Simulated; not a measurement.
# S2CuSc, PBE: a self-consistent calculation at fixed positions

Program: an electronic-structure code (development build), plane waves with its own PAW datasets. The cell matches entry 1527295 of the Crystallography Open Database, at 1.029 times its volume per atom.

## Input

Lengths are in Å, energies in eV and positions fractional. Keys for the starting density, mixing and convergence are left out.

```yaml
crystal:
  lattice:
    - [1.884662, 3.264328, 0.0]
    - [-1.884662, 3.264328, 0.0]
    - [0.0, 0.0, 6.156842]
  atoms:
    - { symbol: S, position: [0.3333, 0.3334, 0.776] }
    - { symbol: S, position: [0.6667, 0.6666, 0.2542] }
    - { symbol: Cu, position: [0.3333, 0.3334, 0.4126] }
    - { symbol: Sc, position: [0.0, 0.0, 0.0] }
kpoints:
  mp_grid: { grid: [6, 6, 3], shift: [0.0, 0.0, 0.0] }
magnetization:
  spin_polarized: false
scf:
  occupations: { method: fermi_dirac }
  lower_state_search: "off"
hamiltonian:
  pseudopotentials: { kind: paw }
  xc: pbe
basis:
  ecutwfc: 420
```

## Result

- Free energy: -10570.2529 eV per cell, -2642.5632 eV per atom (its zero depends on the PAW datasets)
- Energy extrapolated to zero smearing: -10570.2522 eV per cell
- Valence electrons: 42
- k-points at the start of the run: 34
- Spin: not polarised

Electrons near each atom are the smooth valence density's integral over a sphere (radii in Å: S 1.32, Cu 1.40, Sc 1.40). The spheres may overlap, only waves up to 11 Å⁻¹ are summed, and the values aren't ionic charges.

| Atom | Electrons |
|---|---|
| S 1 | 5.45 |
| S 2 | 5.48 |
| Cu 3 | 18.67 |
| Sc 4 | 9.51 |

Long-wave Fourier components of the smooth valence density, as its integral over the cell times exp(-iG·r), in electrons:

| h k l | d, Å | Re | Im |
|---|---|---|---|
| 0 0 1 | 6.157 | -5.11 | -9.20 |
| 0 1 0 | 3.264 | -3.89 | -13.0 |
| 1 0 0 | 3.264 | -3.88 | -13.1 |
| 1 1 0 | 3.264 | -3.88 | 13.1 |
| 0 0 2 | 3.078 | 7.75 | 14.2 |
| 0 1 1 | 2.884 | 9.73 | 13.9 |
| 0 1 -1 | 2.884 | 14.2 | 6.39 |
| 1 0 1 | 2.884 | 9.72 | 13.9 |
| 1 0 -1 | 2.884 | 14.2 | 6.40 |
| 1 1 1 | 2.884 | 14.2 | -6.40 |
| 1 1 -1 | 2.884 | 9.72 | -13.9 |
| 0 1 2 | 2.240 | 13.1 | -10.7 |
| 0 1 -2 | 2.240 | -6.81 | 0.82 |
| 1 0 2 | 2.240 | 13.1 | -10.7 |

This state isn't known to be the ground state.
